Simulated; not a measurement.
# Sn4Mo2Pd2, a composed functional: a self-consistent calculation at fixed positions

Program: an electronic-structure code (development build), plane waves with its own PAW datasets. The cell is a known structure type with other elements put in, then strained and with its atoms displaced. It was generated, and needn't be a real material.

## Input

Lengths are in Å, energies in eV and positions fractional. Keys for the starting density, mixing and convergence are left out.

```yaml
crystal:
  lattice:
    - [4.344614, -0.032354, -0.011195]
    - [2.212844, -5.534685, -0.004142]
    - [0.018685, 0.001939, -7.396294]
  atoms:
    - { symbol: Sn, position: [0.153886, 0.711396, 0.954049] }
    - { symbol: Sn, position: [0.851445, 0.28824, 0.46308] }
    - { symbol: Sn, position: [0.863672, 0.280065, 0.040223] }
    - { symbol: Sn, position: [0.124199, 0.710491, 0.546966] }
    - { symbol: Mo, position: [0.42969, 0.14267, 0.74688] }
    - { symbol: Mo, position: [0.558941, 0.857782, 0.25231] }
    - { symbol: Pd, position: [0.705414, 0.598092, 0.745164] }
    - { symbol: Pd, position: [0.300113, 0.391668, 0.265168] }
kpoints:
  mp_grid: { grid: [5, 3, 3], shift: [0.0, 0.0, 0.0] }
magnetization:
  spin_polarized: false
scf:
  occupations: { method: cold, width: 0.0127 }
  lower_state_search: "off"
hamiltonian:
  pseudopotentials: { kind: paw }
  xc: { exchange: { slater: 0.63, rpw86: 0.37 }, correlation: pbe }
basis:
  ecutwfc: 420
```

## Result

- Free energy: -47150.8235 eV per cell, -5893.8529 eV per atom (its zero depends on the PAW datasets)
- Energy extrapolated to zero smearing: -47150.8234 eV per cell
- Valence electrons: 120
- k-points at the start of the run: 23
- Spin: not polarised

Electrons near each atom are the smooth valence density's integral over a sphere (radii in Å: Sn 1.40, Mo 1.40, Pd 1.40). The spheres may overlap, only waves up to 11 Å⁻¹ are summed, and the values aren't ionic charges.

| Atom | Electrons |
|---|---|
| Sn 1 | 12.21 |
| Sn 2 | 12.26 |
| Sn 3 | 12.19 |
| Sn 4 | 12.26 |
| Mo 5 | 12.14 |
| Mo 6 | 12.12 |
| Pd 7 | 17.42 |
| Pd 8 | 17.37 |

Long-wave Fourier components of the smooth valence density, as its integral over the cell times exp(-iG·r), in electrons:

| h k l | d, Å | Re | Im |
|---|---|---|---|
| 0 0 1 | 7.396 | -2.56 | 1.26 |
| 0 1 0 | 5.518 | -21.1 | -0.99 |
| 0 1 -1 | 4.424 | 14.0 | 1.67 |
| 0 1 1 | 4.421 | -10.4 | -0.41 |
| 1 1 0 | 4.063 | -2.62 | -0.17 |
| 1 0 0 | 4.022 | -0.87 | -0.18 |
| 0 0 2 | 3.698 | -12.2 | 1.18 |
| 1 1 1 | 3.568 | 10.4 | -1.54 |
| 1 1 -1 | 3.554 | -6.37 | -2.26 |
| 1 0 1 | 3.541 | -10.4 | 0.58 |
| 1 0 -1 | 3.526 | 10.4 | -2.00 |
| 0 1 -2 | 3.073 | 1.32 | 0.90 |
| 0 1 2 | 3.071 | 3.64 | -1.70 |
| 1 2 0 | 2.828 | -12.0 | -0.40 |

This state isn't known to be the ground state.
